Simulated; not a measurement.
# Rb2GaTaO6, PBE: a self-consistent calculation at fixed positions

Program: an electronic-structure code (development build), plane waves with its own PAW datasets. The cell is a known structure type with other elements put in, then strained and with its atoms displaced. It was generated, and needn't be a real material.

## Input

Lengths are in Å, energies in eV and positions fractional. Keys for the starting density, mixing and convergence are left out.

```yaml
crystal:
  lattice:
    - [-0.020334, 5.927, -0.021405]
    - [5.990232, -0.020334, -0.03674]
    - [3.010961, 2.968488, -4.289207]
  atoms:
    - { symbol: Rb, position: [0.749051, 0.246523, 0.506715] }
    - { symbol: Rb, position: [0.243296, 0.757758, 0.50688] }
    - { symbol: Ga, position: [0.985481, 0.993658, 0.018274] }
    - { symbol: Ta, position: [0.494837, 0.500349, 0.985901] }
    - { symbol: O, position: [0.254787, 0.258768, 0.499746] }
    - { symbol: O, position: [0.748612, 0.747668, 0.502012] }
    - { symbol: O, position: [0.22585, 0.276061, 0.999511] }
    - { symbol: O, position: [0.258992, 0.771911, 0.993233] }
    - { symbol: O, position: [0.77344, 0.724834, 0.99108] }
    - { symbol: O, position: [0.733096, 0.230563, 0.998915] }
kpoints:
  mp_grid: { grid: [4, 4, 4], shift: [0.0, 0.0, 0.5] }
magnetization:
  spin_polarized: false
scf:
  occupations: { method: fermi_dirac }
  lower_state_search: "off"
hamiltonian:
  pseudopotentials: { kind: paw }
  xc: pbe
basis:
  ecutwfc: 420
```

## Result

- Free energy: -23656.1696 eV per cell, -2365.6170 eV per atom (its zero depends on the PAW datasets)
- Energy extrapolated to zero smearing: -23656.0190 eV per cell
- Valence electrons: 80
- k-points at the start of the run: 32
- Spin: not polarised

Electrons near each atom are the smooth valence density's integral over a sphere (radii in Å: Rb 1.40, Ga 1.40, Ta 1.40, O 0.95). The spheres may overlap, only waves up to 11 Å⁻¹ are summed, and the values aren't ionic charges.

| Atom | Electrons |
|---|---|
| Rb 1 | 7.53 |
| Rb 2 | 7.53 |
| Ga 3 | 12.03 |
| Ta 4 | 11.13 |
| O 5 | 5.48 |
| O 6 | 5.59 |
| O 7 | 5.60 |
| O 8 | 5.53 |
| O 9 | 5.52 |
| O 10 | 5.55 |

Long-wave Fourier components of the smooth valence density, as its integral over the cell times exp(-iG·r), in electrons:

| h k l | d, Å | Re | Im |
|---|---|---|---|
| 0 1 1 | 4.928 | 0.41 | -1.68 |
| 1 0 1 | 4.882 | 2.03 | -1.41 |
| 0 1 0 | 4.872 | 1.13 | 0.45 |
| 1 0 0 | 4.849 | 2.14 | 0.68 |
| 0 0 1 | 4.260 | 17.5 | 0.72 |
| 1 -1 0 | 4.228 | 17.1 | 0.20 |
| 1 1 1 | 4.199 | 17.3 | 1.31 |
| 1 1 2 | 3.011 | 14.4 | 0.27 |
| 1 -1 -1 | 3.006 | 14.1 | 1.39 |
| 1 -1 1 | 2.995 | 14.3 | -0.06 |
| 0 2 1 | 2.995 | 15.4 | -1.02 |
| 1 1 0 | 2.970 | 14.2 | 1.87 |
| 2 0 1 | 2.963 | 14.8 | 0.43 |
| 0 1 2 | 2.578 | 2.04 | -2.55 |

This state isn't known to be the ground state.
